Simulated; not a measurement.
# ClVF4, a composed functional: a self-consistent calculation at fixed positions

Program: an electronic-structure code (development build), plane waves with its own PAW datasets. The cell is a known structure type with other elements put in, at an estimated volume. It was generated, and needn't be a real material.

## Input

Lengths are in Å, energies in eV and positions fractional. Keys for the starting density, mixing and convergence are left out.

```yaml
crystal:
  lattice:
    - [3.56566601, 0.0, 0.0]
    - [0.0, 3.56566601, 0.0]
    - [0.0, 0.0, 6.27409826]
  atoms:
    - { symbol: Cl, position: [0.5, 0.5, 0.5], spin: 0.0 }
    - { symbol: V, position: [0.0, 0.0, 0.0], spin: 2.0 }
    - { symbol: F, position: [0.5, 0.0, 0.0], spin: 0.0 }
    - { symbol: F, position: [0.0, 0.5, 0.0], spin: 0.0 }
    - { symbol: F, position: [0.0, 0.0, 0.2728], spin: 0.0 }
    - { symbol: F, position: [0.0, 0.0, 0.7272], spin: 0.0 }
kpoints:
  mp_grid: { grid: [5, 5, 3], shift: [0, 0, 0] }
magnetization:
  spin_polarized: true
scf:
  occupations: { method: fermi_dirac }
hamiltonian:
  pseudopotentials: { kind: paw }
  xc:
    exchange: pbe
    correlation: pbe
    exx: { coeff: 0.224, omega: 0.221 }
basis:
  ecutwfc: 420
```

## Result

- Free energy: -7224.8869 eV per cell, -1204.1478 eV per atom (its zero depends on the PAW datasets)
- Energy extrapolated to zero smearing: -7224.8865 eV per cell
- Valence electrons: 48
- k-points at the start of the run: 12
- Spin: collinear
- Total spin moment of the cell: about 0.0 μB

Electrons near each atom are the smooth valence density's integral over a sphere (radii in Å: Cl 1.28, V 1.40, F 0.96). The spheres may overlap, only waves up to 11 Å⁻¹ are summed, and the values aren't ionic charges. The spin moments are the program's own, from other spheres that don't overlap.

| Atom | Electrons | Spin moment, μB |
|---|---|---|
| Cl 1 | 5.87 | -0.86 |
| V 2 | 15.29 | 0.74 |
| F 3 | 6.91 | 0.04 |
| F 4 | 6.91 | 0.04 |
| F 5 | 6.77 | -0.05 |
| F 6 | 6.77 | -0.05 |

Long-wave Fourier components of the smooth valence density, as its integral over the cell times exp(-iG·r), in electrons:

| h k l | d, Å | Re | Im |
|---|---|---|---|
| 0 0 1 | 6.274 | 16.6 | 0.00 |
| 0 1 0 | 3.566 | 16.5 | 0.00 |
| 1 0 0 | 3.566 | 16.5 | 0.00 |
| 0 0 2 | 3.137 | 12.3 | 0.00 |
| 0 1 1 | 3.100 | 10.3 | 0.00 |
| 0 1 -1 | 3.100 | 10.3 | 0.00 |
| 1 0 1 | 3.100 | 10.3 | 0.00 |
| 1 0 -1 | 3.100 | 10.3 | 0.00 |
| 1 1 0 | 2.521 | 9.41 | 0.00 |
| 1 -1 0 | 2.521 | 9.88 | 0.00 |
| 0 1 2 | 2.355 | -4.40 | 0.00 |
| 0 1 -2 | 2.355 | -4.40 | 0.00 |
| 1 0 2 | 2.355 | -4.40 | 0.00 |
| 1 0 -2 | 2.355 | -4.40 | 0.00 |

This state isn't known to be the ground state.
